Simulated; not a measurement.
# F6CrK2, r2SCAN +U: a self-consistent calculation at fixed positions

Program: an electronic-structure code (development build), plane waves with its own PAW datasets. The cell is a known structure type with other elements put in, at an estimated volume. It was generated, and needn't be a real material.

## Input

Lengths are in Å, energies in eV and positions fractional. Keys for the starting density, mixing and convergence are left out.

```yaml
crystal:
  lattice:
    - [5.69114415, 0.0, 0.0]
    - [-2.84557157, 4.92867991, 0.0]
    - [0.0, 0.0, 4.63656443]
  atoms:
    - { symbol: F, position: [0.156, 0.844, 0.244] }
    - { symbol: F, position: [0.156, 0.312, 0.244] }
    - { symbol: F, position: [0.688, 0.844, 0.244] }
    - { symbol: F, position: [0.844, 0.156, 0.756] }
    - { symbol: F, position: [0.312, 0.156, 0.756] }
    - { symbol: F, position: [0.844, 0.688, 0.756] }
    - { symbol: Cr, position: [0.0, 0.0, 0.0] }
    - { symbol: K, position: [0.3333, 0.6667, 0.7] }
    - { symbol: K, position: [0.6667, 0.3333, 0.3] }
kpoints:
  mp_grid: { grid: [4, 4, 4], shift: [0.0, 0.0, 0.5] }
magnetization:
  spin_polarized: false
scf:
  occupations: { method: fermi_dirac }
  lower_state_search: "off"
hamiltonian:
  pseudopotentials: { kind: paw }
  xc: r2scan
  hubbard: { projectors: atomic, sites: [{ species: Cr, l: d, u_eff: 4.62 }] }
basis:
  ecutwfc: 500
```

## Result

- Free energy: -11328.7362 eV per cell, -1258.7485 eV per atom (its zero depends on the PAW datasets)
- Energy extrapolated to zero smearing: -11328.6018 eV per cell
- Valence electrons: 74
- k-points at the start of the run: 20
- Spin: not polarised

Electrons near each atom are the smooth valence density's integral over a sphere (radii in Å: F 0.96, Cr 1.40, K 1.40). The spheres may overlap, only waves up to 11 Å⁻¹ are summed, and the values aren't ionic charges.

| Atom | Electrons |
|---|---|
| F 1 | 6.70 |
| F 2 | 6.70 |
| F 3 | 6.70 |
| F 4 | 6.70 |
| F 5 | 6.70 |
| F 6 | 6.70 |
| Cr 7 | 14.21 |
| K 8 | 7.82 |
| K 9 | 7.82 |

Eigenvalues of the Hubbard occupation matrices (for one spin):

- Cr 7 3d: 0.25 0.43 0.43 0.70 0.71

Long-wave Fourier components of the smooth valence density, as the integral over the cell of the density times exp(-iG·r), in electrons:

| h k l | d, Å | Re | Im |
|---|---|---|---|
| 0 1 0 | 4.929 | 14.0 | 0.00 |
| 1 0 0 | 4.929 | 14.0 | 0.00 |
| 1 -1 0 | 4.929 | 14.0 | 0.00 |
| 0 0 1 | 4.637 | 8.47 | 0.00 |
| 0 1 1 | 3.377 | 11.1 | 0.00 |
| 0 1 -1 | 3.377 | 12.4 | 0.00 |
| 1 0 1 | 3.377 | 12.4 | 0.00 |
| 1 0 -1 | 3.377 | 11.1 | 0.00 |
| 1 -1 1 | 3.377 | 11.1 | 0.00 |
| 1 -1 -1 | 3.377 | 12.4 | 0.00 |
| 1 1 0 | 2.846 | 8.09 | 0.00 |
| 1 -2 0 | 2.846 | 8.09 | 0.00 |
| 2 -1 0 | 2.846 | 8.09 | 0.00 |
| 0 2 0 | 2.464 | -10.5 | 0.00 |

A later search on this cell and these settings reached a state 44 meV per atom lower, so the state above isn't the ground state. Spin polarisation was switched off, and a magnetic state may lie much lower.
